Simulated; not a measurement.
# In4, PBE: a self-consistent calculation at fixed positions

Program: an electronic-structure code (development build), plane waves with its own PAW datasets. The cell is strained, with displaced atoms. It was generated, and needn't be a real material.

## Input

Lengths are in Å, energies in eV and positions fractional. Keys for the starting density, mixing and convergence are left out.

```yaml
crystal:
  lattice:
    - [-6.930636, 2.260018, 2.464073]
    - [4.656908, 0.012671, 5.0181]
    - [0.020287, 4.58851, -0.007078]
  atoms:
    - { symbol: In, position: [0.02886, 0.955913, 0.945583] }
    - { symbol: In, position: [0.060101, 0.581398, 0.370371] }
    - { symbol: In, position: [0.535466, 0.708067, 0.628794] }
    - { symbol: In, position: [0.544236, 0.277711, 0.219122] }
kpoints:
  mp_grid: { grid: [3, 3, 4], shift: [0.5, 0.5, 0.0] }
magnetization:
  spin_polarized: false
scf:
  occupations: { method: fermi_dirac }
  lower_state_search: "off"
hamiltonian:
  pseudopotentials: { kind: paw }
  xc: pbe
basis:
  ecutwfc: 420
```

## Result

- Free energy: -22388.8985 eV per cell, -5597.2246 eV per atom (its zero depends on the PAW datasets)
- Energy extrapolated to zero smearing: -22388.8343 eV per cell
- Valence electrons: 52
- k-points at the start of the run: 19
- Spin: not polarised

Electrons near each atom are the smooth valence density's integral over a sphere (radii in Å: In 1.40). The spheres may overlap, only waves up to 11 Å⁻¹ are summed, and the values aren't ionic charges.

| Atom | Electrons |
|---|---|
| In 1 | 11.22 |
| In 2 | 11.22 |
| In 3 | 11.21 |
| In 4 | 11.20 |

Long-wave Fourier components of the smooth valence density, as its integral over the cell times exp(-iG·r), in electrons:

| h k l | d, Å | Re | Im |
|---|---|---|---|
| 1 0 0 | 6.766 | -0.26 | -0.62 |
| 0 1 0 | 6.288 | -3.84 | 8.33 |
| 1 -1 0 | 5.918 | 2.95 | -7.52 |
| 0 0 1 | 4.357 | -2.34 | -6.28 |
| 1 0 1 | 4.334 | 6.54 | -1.19 |
| 1 1 0 | 3.901 | 7.64 | 7.01 |
| 0 1 1 | 3.816 | 2.25 | 0.04 |
| 1 -1 1 | 3.800 | -3.45 | 2.98 |
| 2 -1 0 | 3.639 | -3.86 | -1.62 |
| 1 -2 0 | 3.413 | 27.1 | -5.64 |
| 0 1 -1 | 3.385 | 25.2 | -15.5 |
| 2 0 0 | 3.383 | 28.2 | -16.5 |
| 1 1 1 | 3.374 | 29.3 | 6.70 |
| 1 -1 -1 | 3.275 | 22.1 | -20.8 |

This state isn't known to be the ground state.
